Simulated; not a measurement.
# PbTiO3, r2SCAN50: a self-consistent calculation at fixed positions

Program: an electronic-structure code (development build), plane waves with its own PAW datasets. The cell matches entry 9011192 of the Crystallography Open Database, at 0.989 times its volume per atom.

## Input

Lengths are in Å, energies in eV and positions fractional. Keys for the starting density, mixing and convergence are left out.

```yaml
crystal:
  lattice:
    - [3.89038559, 0.0, 0.0]
    - [0.0, 3.89038559, 0.0]
    - [0.0, 0.0, 4.14044622]
  atoms:
    - { symbol: Pb, position: [0.0, 0.0, 0.0] }
    - { symbol: Ti, position: [0.5, 0.5, 0.539], spin: 1.0 }
    - { symbol: O, position: [0.5, 0.5, 0.114] }
    - { symbol: O, position: [0.5, 0.0, 0.617] }
    - { symbol: O, position: [0.0, 0.5, 0.617] }
kpoints:
  mp_grid: { grid: [3, 3, 3], shift: [0, 0, 0] }
magnetization:
  spin_polarized: true
scf:
  occupations: { method: cold, width: 0.1028 }
hamiltonian:
  pseudopotentials: { kind: paw }
  xc: r2scan50
basis:
  ecutwfc: 500
```

## Result

The hybrid ran on the mesh above. Its free energy and density were then corrected to a 5×5×4 mesh, by adding the change that an r2SCAN run showed between the two meshes.

- Free energy: -16125.5967 eV per cell, -3225.1193 eV per atom (its zero depends on the PAW datasets)
- Valence electrons: 44
- k-points at the start of the run: 6
- Spin: collinear, with every site's spin moment under 0.01 μB

Electrons near each atom are the smooth valence density's integral over a sphere (radii in Å: Pb 1.40, Ti 1.40, O 0.95). The spheres may overlap, only waves up to 11 Å⁻¹ are summed, and the values aren't ionic charges.

| Atom | Electrons |
|---|---|
| Pb 1 | 11.78 |
| Ti 2 | 11.91 |
| O 3 | 5.80 |
| O 4 | 5.81 |
| O 5 | 5.81 |

Long-wave Fourier components of the smooth valence density, as its integral over the cell times exp(-iG·r), in electrons:

| h k l | d, Å | Re | Im |
|---|---|---|---|
| 0 0 1 | 4.140 | -2.63 | 5.62 |
| 0 1 0 | 3.890 | -4.25 | 0.00 |
| 1 0 0 | 3.890 | -4.25 | 0.00 |
| 0 1 1 | 2.835 | 10.2 | 1.24 |
| 0 1 -1 | 2.835 | 10.2 | -1.24 |
| 1 0 1 | 2.835 | 10.2 | 1.24 |
| 1 0 -1 | 2.835 | 10.2 | -1.24 |
| 1 1 0 | 2.751 | 9.01 | 0.00 |
| 1 -1 0 | 2.751 | 9.01 | 0.00 |
| 1 1 1 | 2.291 | 8.20 | -6.02 |
| 1 1 -1 | 2.291 | 8.20 | 6.02 |
| 1 -1 1 | 2.291 | 8.20 | -6.02 |
| 1 -1 -1 | 2.291 | 8.20 | 6.02 |
| 0 0 2 | 2.070 | 9.93 | -12.0 |

This state isn't known to be the ground state. A hybrid can settle in a wrong state on a partly filled d or f shell, so these values are doubtful.
